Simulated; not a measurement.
# Fe2Re4Ga8, a composed functional: a self-consistent calculation at fixed positions

Program: an electronic-structure code (development build), plane waves with its own PAW datasets. The cell is a known structure type with other elements put in, at an estimated volume. It was generated, and needn't be a real material.

## Input

Lengths are in Å, energies in eV and positions fractional. Keys for the starting density, mixing and convergence are left out.

```yaml
crystal:
  lattice:
    - [0.0, 4.968757, 4.968757]
    - [4.968757, 0.0, 4.968757]
    - [4.968757, 4.968757, 0.0]
  atoms:
    - { symbol: Fe, position: [0.0, 0.0, 0.0] }
    - { symbol: Fe, position: [0.25, 0.25, 0.25] }
    - { symbol: Re, position: [0.625, 0.625, 0.625] }
    - { symbol: Re, position: [0.125, 0.625, 0.625] }
    - { symbol: Re, position: [0.625, 0.625, 0.125] }
    - { symbol: Re, position: [0.625, 0.125, 0.625] }
    - { symbol: Ga, position: [0.385, 0.385, 0.385] }
    - { symbol: Ga, position: [0.405, 0.865, 0.865] }
    - { symbol: Ga, position: [0.385, 0.385, 0.845] }
    - { symbol: Ga, position: [0.865, 0.405, 0.865] }
    - { symbol: Ga, position: [0.845, 0.385, 0.385] }
    - { symbol: Ga, position: [0.865, 0.865, 0.865] }
    - { symbol: Ga, position: [0.385, 0.845, 0.385] }
    - { symbol: Ga, position: [0.865, 0.865, 0.405] }
kpoints:
  mp_grid: { grid: [3, 3, 3], shift: [0.0, 0.0, 0.0] }
magnetization:
  spin_polarized: false
scf:
  occupations: { method: fermi_dirac }
  lower_state_search: "off"
hamiltonian:
  pseudopotentials: { kind: paw }
  xc: { exchange: r2scan, correlation: pbe }
basis:
  ecutwfc: 500
```

## Result

- Free energy: -82783.8864 eV per cell, -5913.1347 eV per atom (its zero depends on the PAW datasets)
- Energy extrapolated to zero smearing: -82783.5464 eV per cell
- Valence electrons: 196
- k-points at the start of the run: 4
- Spin: not polarised

Electrons near each atom are the smooth valence density's integral over a sphere (radii in Å: Fe 1.40, Re 1.40, Ga 1.40). The spheres may overlap, only waves up to 11 Å⁻¹ are summed, and the values aren't ionic charges.

| Atom | Electrons |
|---|---|
| Fe 1 | 15.68 |
| Fe 2 | 15.68 |
| Re 3 | 13.96 |
| Re 4 | 13.96 |
| Re 5 | 13.96 |
| Re 6 | 13.96 |
| Ga 7 | 12.66 |
| Ga 8 | 12.66 |
| Ga 9 | 12.66 |
| Ga 10 | 12.66 |
| Ga 11 | 12.66 |
| Ga 12 | 12.66 |
| Ga 13 | 12.66 |
| Ga 14 | 12.66 |

Long-wave Fourier components of the smooth valence density, as its integral over the cell times exp(-iG·r), in electrons:

| h k l | d, Å | Re | Im |
|---|---|---|---|
| 0 0 1 | 5.737 | -9.51 | 9.51 |
| 0 1 0 | 5.737 | -9.51 | 9.51 |
| 1 0 0 | 5.737 | -9.51 | 9.51 |
| 1 1 1 | 5.737 | -9.51 | -9.51 |
| 0 1 -1 | 3.513 | 26.0 | 0.00 |
| 1 0 -1 | 3.513 | 26.0 | 0.00 |
| 1 1 2 | 3.513 | 26.0 | 0.00 |
| 1 2 1 | 3.513 | 26.0 | 0.00 |
| 1 -1 0 | 3.513 | 26.0 | 0.00 |
| 2 1 1 | 3.513 | 26.0 | 0.00 |
| 0 1 2 | 2.996 | 21.5 | 21.5 |
| 0 2 1 | 2.996 | 21.5 | 21.5 |
| 1 0 2 | 2.996 | 21.5 | 21.5 |
| 1 1 -1 | 2.996 | 21.5 | -21.5 |

This state isn't known to be the ground state.
